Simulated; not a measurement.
# YRu2Ge2, PBEsol with spin-orbit coupling: a self-consistent calculation at fixed positions

Program: an electronic-structure code (development build), plane waves with its own PAW datasets. The cell is a known structure type with other elements put in, at an estimated volume. It was generated, and needn't be a real material.

## Input

Lengths are in Å, energies in eV and positions fractional. Keys for the starting density, mixing and convergence are left out.

```yaml
crystal:
  lattice:
    - [0.0, 4.220677, 0.0]
    - [4.220677, 0.0, 0.0]
    - [2.110339, 2.110339, -4.84311]
  atoms:
    - { symbol: "Y", position: [0.0, 0.0, 0.0] }
    - { symbol: Ru, position: [0.75, 0.25, 0.5], spin: 2, spin_axis: [0.37096, 0.37096, -0.85134] }
    - { symbol: Ru, position: [0.25, 0.75, 0.5], spin: 2, spin_axis: [0.37096, 0.37096, -0.85134] }
    - { symbol: Ge, position: [0.375, 0.375, 0.25] }
    - { symbol: Ge, position: [0.625, 0.625, 0.75] }
kpoints:
  mp_grid: { grid: [5, 5, 4], shift: [0.5, 0.5, 0.5] }
magnetization:
  noncollinear: true
  spin_orbit: true
scf:
  occupations: { method: fermi_dirac }
hamiltonian:
  pseudopotentials: { kind: paw_fr }
  xc: pbesol
basis:
  ecutwfc: 420
```

## Result

- Free energy: -23942.3959 eV per cell, -4788.4792 eV per atom (its zero depends on the PAW datasets)
- Energy extrapolated to zero smearing: -23942.3518 eV per cell
- Valence electrons: 71
- k-points at the start of the run: 30
- Spin: spinor wavefunctions, with every site's spin moment under 0.01 μB

Electrons near each atom are the smooth valence density's integral over a sphere (radii in Å: Y 1.40, Ru 1.40, Ge 1.40). The spheres may overlap, only waves up to 11 Å⁻¹ are summed, and the values aren't ionic charges.

| Atom | Electrons |
|---|---|
| Y 1 | 8.83 |
| Ru 2 | 15.43 |
| Ru 3 | 15.43 |
| Ge 4 | 13.59 |
| Ge 5 | 13.59 |

Long-wave Fourier components of the smooth valence density, as its integral over the cell times exp(-iG·r), in electrons:

| h k l | d, Å | Re | Im |
|---|---|---|---|
| 0 0 1 | 4.843 | -18.3 | 0.00 |
| 0 1 1 | 3.869 | -8.80 | 0.00 |
| 1 0 1 | 3.869 | -8.80 | 0.00 |
| 0 1 0 | 3.869 | -8.80 | 0.00 |
| 1 0 0 | 3.869 | -8.80 | 0.00 |
| 1 -1 0 | 2.985 | 5.22 | 0.00 |
| 1 1 1 | 2.985 | 5.22 | 0.00 |
| 0 1 2 | 2.564 | 16.7 | 0.00 |
| 1 0 2 | 2.564 | 16.7 | 0.00 |
| 0 1 -1 | 2.564 | 16.7 | 0.00 |
| 1 0 -1 | 2.564 | 16.7 | 0.00 |
| 1 1 2 | 2.541 | 20.4 | 0.00 |
| 1 -1 1 | 2.541 | 20.4 | 0.00 |
| 1 -1 -1 | 2.541 | 20.4 | 0.00 |

This state isn't known to be the ground state.
